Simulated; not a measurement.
# Te6As4, r2SCAN: a self-consistent calculation at fixed positions

Program: an electronic-structure code (development build), plane waves with its own PAW datasets. The cell is a crystal's, with a point defect. It was generated, and needn't be a real material.

## Input

Lengths are in Å, energies in eV and positions fractional. Keys for the starting density, mixing and convergence are left out.

```yaml
crystal:
  lattice:
    - [-0.068041, 4.009916, 0.039787]
    - [7.259455, -2.126731, 0.057416]
    - [0.761147, -0.112299, -9.927601]
  atoms:
    - { symbol: Te, position: [0.382824, 0.734645, 0.960269] }
    - { symbol: Te, position: [0.599403, 0.244425, 0.022875] }
    - { symbol: Te, position: [0.812263, 0.562194, 0.661667] }
    - { symbol: Te, position: [0.261829, 0.429467, 0.33629] }
    - { symbol: Te, position: [0.658207, 0.237222, 0.557959] }
    - { symbol: As, position: [0.372831, 0.768191, 0.446252] }
    - { symbol: Te, position: [0.023994, 0.070833, 0.730583] }
    - { symbol: As, position: [0.989659, 0.933038, 0.27497] }
    - { symbol: As, position: [0.164782, 0.405192, 0.863591] }
    - { symbol: As, position: [0.803173, 0.590294, 0.151346] }
kpoints:
  mp_grid: { grid: [5, 3, 2], shift: [0.5, 0.5, 0.0] }
magnetization:
  spin_polarized: false
scf:
  occupations: { method: fermi_dirac }
  lower_state_search: "off"
hamiltonian:
  pseudopotentials: { kind: paw }
  xc: r2scan
basis:
  ecutwfc: 500
```

## Result

- Free energy: -61425.1762 eV per cell, -6142.5176 eV per atom (its zero depends on the PAW datasets)
- Energy extrapolated to zero smearing: -61425.1473 eV per cell
- Valence electrons: 156
- k-points at the start of the run: 16
- Spin: not polarised

Electrons near each atom are the smooth valence density's integral over a sphere (radii in Å: Te 1.40, As 1.40). The spheres may overlap, only waves up to 11 Å⁻¹ are summed, and the values aren't ionic charges.

| Atom | Electrons |
|---|---|
| Te 1 | 14.06 |
| Te 2 | 14.05 |
| Te 3 | 14.11 |
| Te 4 | 14.04 |
| Te 5 | 14.09 |
| As 6 | 13.72 |
| Te 7 | 14.09 |
| As 8 | 13.68 |
| As 9 | 13.98 |
| As 10 | 13.78 |

Long-wave Fourier components of the smooth valence density, as its integral over the cell times exp(-iG·r), in electrons:

| h k l | d, Å | Re | Im |
|---|---|---|---|
| 0 0 1 | 9.934 | -0.12 | 1.98 |
| 0 1 0 | 7.207 | -21.8 | -2.06 |
| 0 1 1 | 6.023 | 9.78 | -0.43 |
| 0 1 -1 | 5.661 | -24.2 | -1.06 |
| 0 0 2 | 4.967 | 0.80 | 3.21 |
| 0 1 2 | 4.220 | -10.7 | -0.45 |
| 0 1 -2 | 3.970 | 0.60 | -1.32 |
| 1 -1 0 | 3.894 | -2.05 | -0.06 |
| 1 0 0 | 3.829 | 4.11 | -0.61 |
| 1 -1 -1 | 3.672 | 6.82 | 7.68 |
| 0 2 0 | 3.604 | -5.29 | -1.02 |
| 1 -1 1 | 3.580 | -5.71 | -6.90 |
| 1 0 -1 | 3.575 | 0.04 | -6.18 |
| 1 0 1 | 3.571 | -5.24 | 3.36 |

This state isn't known to be the ground state.
